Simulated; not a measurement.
# Ga2P2, PBE: a self-consistent calculation at fixed positions

Program: an electronic-structure code (development build), plane waves with its own PAW datasets. The cell is strained, with displaced atoms. It was generated, and needn't be a real material.

## Input

Lengths are in Å, energies in eV and positions fractional. Keys for the starting density, mixing and convergence are left out.

```yaml
crystal:
  lattice:
    - [-2.715751, -0.017811, 2.709482]
    - [2.727441, 0.004377, 2.721171]
    - [0.022188, 5.427395, -0.013435]
  atoms:
    - { symbol: Ga, position: [0.99993, 0.017198, 0.008899] }
    - { symbol: Ga, position: [0.521781, 0.50006, 0.494029] }
    - { symbol: P, position: [0.984953, 0.511111, 0.240981] }
    - { symbol: P, position: [0.460656, 0.016671, 0.766145] }
kpoints:
  mp_grid: { grid: [5, 5, 4], shift: [0.0, 0.5, 0.5] }
magnetization:
  spin_polarized: false
scf:
  occupations: { method: fermi_dirac }
  lower_state_search: "off"
hamiltonian:
  pseudopotentials: { kind: paw }
  xc: pbe
basis:
  ecutwfc: 420
```

## Result

- Free energy: -9078.7430 eV per cell, -2269.6858 eV per atom (its zero depends on the PAW datasets)
- Energy extrapolated to zero smearing: -9078.7429 eV per cell
- Valence electrons: 36
- k-points at the start of the run: 50
- Spin: not polarised

Electrons near each atom are the smooth valence density's integral over a sphere (radii in Å: Ga 1.40, P 1.39). The spheres may overlap, only waves up to 11 Å⁻¹ are summed, and the values aren't ionic charges.

| Atom | Electrons |
|---|---|
| Ga 1 | 12.46 |
| Ga 2 | 12.23 |
| P 3 | 4.76 |
| P 4 | 4.70 |

Long-wave Fourier components of the smooth valence density, as its integral over the cell times exp(-iG·r), in electrons:

| h k l | d, Å | Re | Im |
|---|---|---|---|
| 0 0 1 | 5.427 | 0.57 | -1.04 |
| 0 1 0 | 3.853 | -0.07 | -1.19 |
| 1 0 0 | 3.836 | 0.16 | 0.98 |
| 1 0 -1 | 3.146 | 17.7 | 2.89 |
| 0 1 1 | 3.145 | 18.9 | 2.81 |
| 0 1 -1 | 3.138 | 18.3 | -4.85 |
| 1 0 1 | 3.119 | 19.0 | -5.31 |
| 1 -1 0 | 2.721 | 14.3 | -0.95 |
| 1 1 0 | 2.715 | 14.2 | -2.32 |
| 0 0 2 | 2.714 | 14.3 | -0.19 |
| 1 -1 -1 | 2.441 | -0.31 | 2.59 |
| 1 1 -1 | 2.433 | -0.14 | 0.93 |
| 1 -1 1 | 2.425 | 0.06 | 1.22 |
| 1 1 1 | 2.424 | -0.12 | -0.50 |

This state isn't known to be the ground state.
